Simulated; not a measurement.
# TbAl2Si2, r2SCAN: a self-consistent calculation at fixed positions

Program: an electronic-structure code (development build), plane waves with its own PAW datasets. The cell is a known structure type with other elements put in, then strained and with its atoms displaced. It was generated, and needn't be a real material.

## Input

Lengths are in Å, energies in eV and positions fractional. Keys for the starting density, mixing and convergence are left out.

```yaml
crystal:
  lattice:
    - [2.131831, 3.494697, 0.03101]
    - [-1.96471, 3.398209, 0.07939]
    - [-0.076723, 0.101081, 6.339704]
  atoms:
    - { symbol: Tb, position: [0.998531, 0.997976, 0.990663] }
    - { symbol: Al, position: [0.352678, 0.331088, 0.642487] }
    - { symbol: Al, position: [0.661927, 0.680926, 0.359121] }
    - { symbol: Si, position: [0.333713, 0.328363, 0.267414] }
    - { symbol: Si, position: [0.688604, 0.642233, 0.733711] }
kpoints:
  mp_grid: { grid: [5, 5, 3], shift: [0.0, 0.0, 0.0] }
magnetization:
  spin_polarized: true
scf:
  occupations: { method: fermi_dirac }
hamiltonian:
  pseudopotentials: { kind: paw }
  xc: r2scan
basis:
  ecutwfc: 500
```

## Result

- Free energy: -12317.3478 eV per cell, -2463.4696 eV per atom (its zero depends on the PAW datasets)
- Energy extrapolated to zero smearing: -12317.3163 eV per cell
- Valence electrons: 33
- k-points at the start of the run: 38
- Spin: collinear
- Total spin moment of the cell: about 6.0 μB

Electrons near each atom are the smooth valence density's integral over a sphere (radii in Å: Tb 1.40, Al 1.40, Si 1.40). The spheres may overlap, only waves up to 11 Å⁻¹ are summed, and the values aren't ionic charges. The spin moments are the program's own, from other spheres that don't overlap.

| Atom | Electrons | Spin moment, μB |
|---|---|---|
| Tb 1 | 16.87 | 5.95 |
| Al 2 | 2.49 | -0.01 |
| Al 3 | 2.48 | -0.01 |
| Si 4 | 3.79 | -0.02 |
| Si 5 | 3.84 | -0.02 |

Long-wave Fourier components of the smooth valence density, as its integral over the cell times exp(-iG·r), in electrons:

| h k l | d, Å | Re | Im |
|---|---|---|---|
| 0 0 1 | 6.336 | 13.2 | 0.99 |
| 1 0 0 | 3.595 | 10.4 | 0.29 |
| 0 1 0 | 3.445 | 10.2 | 0.01 |
| 1 1 0 | 3.442 | 10.3 | 0.31 |
| 0 0 2 | 3.168 | 9.02 | 1.44 |
| 1 0 -1 | 3.133 | 14.0 | -0.74 |
| 1 0 1 | 3.120 | 10.9 | 0.91 |
| 0 1 1 | 3.075 | 10.9 | 0.60 |
| 1 1 1 | 3.067 | 13.5 | 1.05 |
| 1 1 -1 | 2.984 | 10.6 | -0.55 |
| 0 1 -1 | 2.980 | 13.0 | -0.30 |
| 1 0 -2 | 2.382 | 9.55 | -1.03 |
| 0 1 2 | 2.377 | 9.79 | 1.28 |
| 1 0 2 | 2.371 | 9.70 | 1.12 |

This state isn't known to be the ground state. An open f shell has many self-consistent states, and a run often ends in a higher one.
